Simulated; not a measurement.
# HgPd, r2SCAN: a self-consistent calculation at fixed positions

Program: an electronic-structure code (development build), plane waves with its own PAW datasets. The cell is a known structure type with other elements put in, then strained and with its atoms displaced. It was generated, and needn't be a real material.

## Input

Lengths are in Å, energies in eV and positions fractional. Keys for the starting density, mixing and convergence are left out.

```yaml
crystal:
  lattice:
    - [2.945243, 0.000312, -0.006804]
    - [0.000312, 2.944232, 0.006989]
    - [-0.00876, 0.008998, 3.78667]
  atoms:
    - { symbol: Hg, position: [0.050988, 0.985771, 0.00141] }
    - { symbol: Pd, position: [0.497345, 0.503823, 0.470926] }
kpoints:
  mp_grid: { grid: [6, 6, 5], shift: [0.0, 0.0, 0.5] }
magnetization:
  spin_polarized: false
scf:
  occupations: { method: fermi_dirac, width: 0.043 }
  lower_state_search: "off"
hamiltonian:
  pseudopotentials: { kind: paw }
  xc: r2scan
basis:
  ecutwfc: 500
```

## Result

- Free energy: -20813.8078 eV per cell, -10406.9039 eV per atom (its zero depends on the PAW datasets)
- Energy extrapolated to zero smearing: -20813.8058 eV per cell
- Valence electrons: 38
- k-points at the start of the run: 92
- Spin: not polarised

Electrons near each atom are the smooth valence density's integral over a sphere (radii in Å: Hg 1.40, Pd 1.40). The spheres may overlap, only waves up to 11 Å⁻¹ are summed, and the values aren't ionic charges.

| Atom | Electrons |
|---|---|
| Hg 1 | 18.81 |
| Pd 2 | 17.41 |

Long-wave Fourier components of the smooth valence density, as its integral over the cell times exp(-iG·r), in electrons:

| h k l | d, Å | Re | Im |
|---|---|---|---|
| 0 0 1 | 3.787 | 1.28 | -2.61 |
| 1 0 0 | 2.945 | 0.17 | -4.09 |
| 0 1 0 | 2.944 | 0.75 | 1.38 |
| 1 0 -1 | 2.330 | 18.2 | -4.46 |
| 0 1 1 | 2.330 | 18.6 | 2.22 |
| 1 0 1 | 2.320 | 18.0 | -1.29 |
| 0 1 -1 | 2.319 | 18.4 | -0.93 |
| 1 1 0 | 2.083 | 15.9 | -1.95 |
| 1 -1 0 | 2.082 | 15.5 | -2.97 |
| 0 0 2 | 1.893 | 13.4 | 2.31 |
| 1 -1 -1 | 1.829 | -0.23 | -1.69 |
| 1 1 1 | 1.825 | 0.14 | -2.70 |
| 1 1 -1 | 1.825 | 0.18 | -0.25 |
| 1 -1 1 | 1.819 | -0.19 | -4.11 |

This state isn't known to be the ground state.
